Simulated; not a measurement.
# VO, r2SCAN: a self-consistent calculation at fixed positions

Program: an electronic-structure code (development build), plane waves with its own PAW datasets. The cell is a known structure type with other elements put in, then strained and with its atoms displaced. It was generated, and needn't be a real material.

## Input

Lengths are in Å, energies in eV and positions fractional. Keys for the starting density, mixing and convergence are left out.

```yaml
crystal:
  lattice:
    - [-0.012428, 2.129707, 2.121009]
    - [2.139704, -0.007179, 2.115759]
    - [2.124459, 2.109213, 0.008065]
  atoms:
    - { symbol: V, position: [0.99545, 0.051614, 0.99553] }
    - { symbol: O, position: [0.480532, 0.503404, 0.544533] }
kpoints:
  mp_grid: { grid: [7, 7, 7], shift: [0.5, 0.5, 0.0] }
magnetization:
  spin_polarized: true
scf:
  occupations: { method: gaussian, width: 0.135 }
hamiltonian:
  pseudopotentials: { kind: paw }
  xc: r2scan
basis:
  ecutwfc: 500
```

## Result

- Free energy: -3486.8945 eV per cell, -1743.4472 eV per atom (its zero depends on the PAW datasets)
- Energy extrapolated to zero smearing: -3486.8894 eV per cell
- Valence electrons: 19
- k-points at the start of the run: 172
- Spin: collinear
- Total spin moment of the cell: about 2.8 μB

Electrons near each atom are the smooth valence density's integral over a sphere (radii in Å: V 1.40, O 0.95). The spheres may overlap, only waves up to 11 Å⁻¹ are summed, and the values aren't ionic charges. The spin moments are the program's own, from other spheres that don't overlap.

| Atom | Electrons | Spin moment, μB |
|---|---|---|
| V 1 | 12.62 | 2.02 |
| O 2 | 5.84 | 0.11 |

Long-wave Fourier components of the smooth valence density, as the integral over the cell of the density times exp(-iG·r), in electrons:

| h k l | d, Å | Re | Im |
|---|---|---|---|
| 1 0 0 | 2.469 | 3.41 | -0.27 |
| 0 1 0 | 2.460 | 2.98 | -2.25 |
| 1 1 1 | 2.450 | 3.16 | -1.23 |
| 0 0 1 | 2.437 | 3.48 | 1.28 |
| 0 1 1 | 2.138 | 9.20 | -2.83 |
| 1 0 1 | 2.123 | 9.49 | -0.17 |
| 1 1 0 | 2.114 | 9.21 | -1.47 |
| 1 -1 0 | 1.516 | 5.51 | 1.61 |
| 1 2 1 | 1.504 | 4.98 | -2.50 |
| 2 1 1 | 1.503 | 5.55 | -1.01 |
| 1 0 -1 | 1.502 | 5.50 | 0.72 |
| 1 1 2 | 1.497 | 5.31 | -1.71 |
| 0 1 -1 | 1.493 | 5.28 | -0.83 |
| 1 -1 -1 | 1.292 | 1.48 | 0.37 |

This state isn't known to be the ground state.
